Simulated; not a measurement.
# Mg2Ga4S, r2SCAN: a self-consistent calculation at fixed positions

Program: an electronic-structure code (development build), plane waves with its own PAW datasets. The cell is a crystal's, with a point defect. It was generated, and needn't be a real material.

## Input

Lengths are in Å, energies in eV and positions fractional. Keys for the starting density, mixing and convergence are left out.

```yaml
crystal:
  lattice:
    - [4.607521, 0.031569, -0.003816]
    - [-2.276421, 3.981992, 0.010351]
    - [-0.006134, 0.015673, 7.483551]
  atoms:
    - { symbol: Mg, position: [0.005928, 0.008775, 0.254491] }
    - { symbol: Mg, position: [0.984769, 0.986078, 0.749506] }
    - { symbol: Ga, position: [0.310464, 0.654872, 0.460008] }
    - { symbol: Ga, position: [0.667844, 0.348631, 0.944598] }
    - { symbol: Ga, position: [0.323011, 0.669374, 0.051147] }
    - { symbol: Ga, position: [0.6701, 0.342061, 0.552458] }
    - { symbol: S, position: [0.499735, 0.590831, 0.715932] }
kpoints:
  mp_grid: { grid: [5, 5, 3], shift: [0.0, 0.0, 0.0] }
magnetization:
  spin_polarized: false
scf:
  occupations: { method: gaussian, width: 0.1083 }
  lower_state_search: "off"
hamiltonian:
  pseudopotentials: { kind: paw }
  xc: r2scan
basis:
  ecutwfc: 500
```

## Result

- Free energy: -19917.9122 eV per cell, -2845.4160 eV per atom (its zero depends on the PAW datasets)
- Energy extrapolated to zero smearing: -19917.9050 eV per cell
- Valence electrons: 78
- k-points at the start of the run: 38
- Spin: not polarised

Electrons near each atom are the smooth valence density's integral over a sphere (radii in Å: Mg 1.40, Ga 1.40, S 1.32). The spheres may overlap, only waves up to 11 Å⁻¹ are summed, and the values aren't ionic charges.

| Atom | Electrons |
|---|---|
| Mg 1 | 8.66 |
| Mg 2 | 9.16 |
| Ga 3 | 12.14 |
| Ga 4 | 11.97 |
| Ga 5 | 11.83 |
| Ga 6 | 12.26 |
| S 7 | 5.95 |

Long-wave Fourier components of the smooth valence density, as its integral over the cell times exp(-iG·r), in electrons:

| h k l | d, Å | Re | Im |
|---|---|---|---|
| 0 0 1 | 7.484 | -1.71 | 6.29 |
| 1 0 0 | 4.016 | -6.66 | -0.29 |
| 0 1 0 | 3.998 | -10.1 | 2.82 |
| 1 -1 0 | 3.968 | -2.08 | 0.87 |
| 0 0 2 | 3.742 | 14.2 | -1.94 |
| 1 0 1 | 3.539 | -12.1 | -3.76 |
| 1 0 -1 | 3.538 | 11.7 | 4.51 |
| 0 1 1 | 3.532 | 8.23 | -3.32 |
| 0 1 -1 | 3.520 | -6.43 | 3.66 |
| 1 -1 -1 | 3.511 | -9.01 | -3.68 |
| 1 -1 1 | 3.501 | 8.43 | 2.10 |
| 1 0 2 | 2.738 | -24.6 | -0.14 |
| 0 1 2 | 2.737 | -25.1 | 0.79 |
| 1 0 -2 | 2.737 | -22.8 | -3.81 |

This state isn't known to be the ground state.
